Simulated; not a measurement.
# Tl3La, a composed functional: a self-consistent calculation at fixed positions

Program: an electronic-structure code (development build), plane waves with its own PAW datasets. The cell is a known structure type with other elements put in, then strained and with its atoms displaced. It was generated, and needn't be a real material.

## Input

Lengths are in Å, energies in eV and positions fractional. Keys for the starting density, mixing and convergence are left out.

```yaml
crystal:
  lattice:
    - [4.893474, 0.008353, 0.121339]
    - [0.008353, 4.902899, -0.138953]
    - [0.121339, -0.138953, 4.797985]
  atoms:
    - { symbol: Tl, position: [0.939344, 0.483246, 0.532807] }
    - { symbol: Tl, position: [0.593008, 0.997917, 0.460694] }
    - { symbol: Tl, position: [0.547029, 0.468936, 0.954631] }
    - { symbol: La, position: [0.939269, 0.008311, 0.944313] }
kpoints:
  mp_grid: { grid: [4, 4, 4], shift: [0.5, 0.0, 0.5] }
magnetization:
  spin_polarized: false
scf:
  occupations: { method: fermi_dirac }
  lower_state_search: "off"
hamiltonian:
  pseudopotentials: { kind: paw }
  xc: { exchange: { pbe: 0.43, slater: 0.57 }, correlation: lyp }
basis:
  ecutwfc: 420
```

## Result

- Free energy: -39722.6299 eV per cell, -9930.6575 eV per atom (its zero depends on the PAW datasets)
- Energy extrapolated to zero smearing: -39722.5846 eV per cell
- Valence electrons: 50
- k-points at the start of the run: 32
- Spin: not polarised

Electrons near each atom are the smooth valence density's integral over a sphere (radii in Å: Tl 1.40, La 1.40). The spheres may overlap, only waves up to 11 Å⁻¹ are summed, and the values aren't ionic charges.

| Atom | Electrons |
|---|---|
| Tl 1 | 11.45 |
| Tl 2 | 11.45 |
| Tl 3 | 11.42 |
| La 4 | 8.34 |

Long-wave Fourier components of the smooth valence density, as its integral over the cell times exp(-iG·r), in electrons:

| h k l | d, Å | Re | Im |
|---|---|---|---|
| 0 1 0 | 4.897 | -2.56 | -3.24 |
| 1 0 0 | 4.889 | -2.00 | 14.8 |
| 0 0 1 | 4.788 | -3.14 | 4.80 |
| 0 1 -1 | 3.526 | -3.53 | 3.03 |
| 1 0 1 | 3.510 | -4.69 | -0.52 |
| 1 1 0 | 3.469 | -1.17 | 1.47 |
| 1 -1 0 | 3.450 | -2.79 | 0.74 |
| 1 0 -1 | 3.338 | -2.99 | -5.51 |
| 0 1 1 | 3.329 | -2.15 | -4.92 |
| 1 -1 1 | 2.906 | 21.9 | -0.56 |
| 1 1 -1 | 2.816 | 18.7 | -3.06 |
| 1 1 1 | 2.803 | 21.1 | 3.08 |
| 1 -1 -1 | 2.703 | 16.9 | -5.72 |
| 0 2 0 | 2.448 | 18.0 | 2.97 |

This state isn't known to be the ground state.
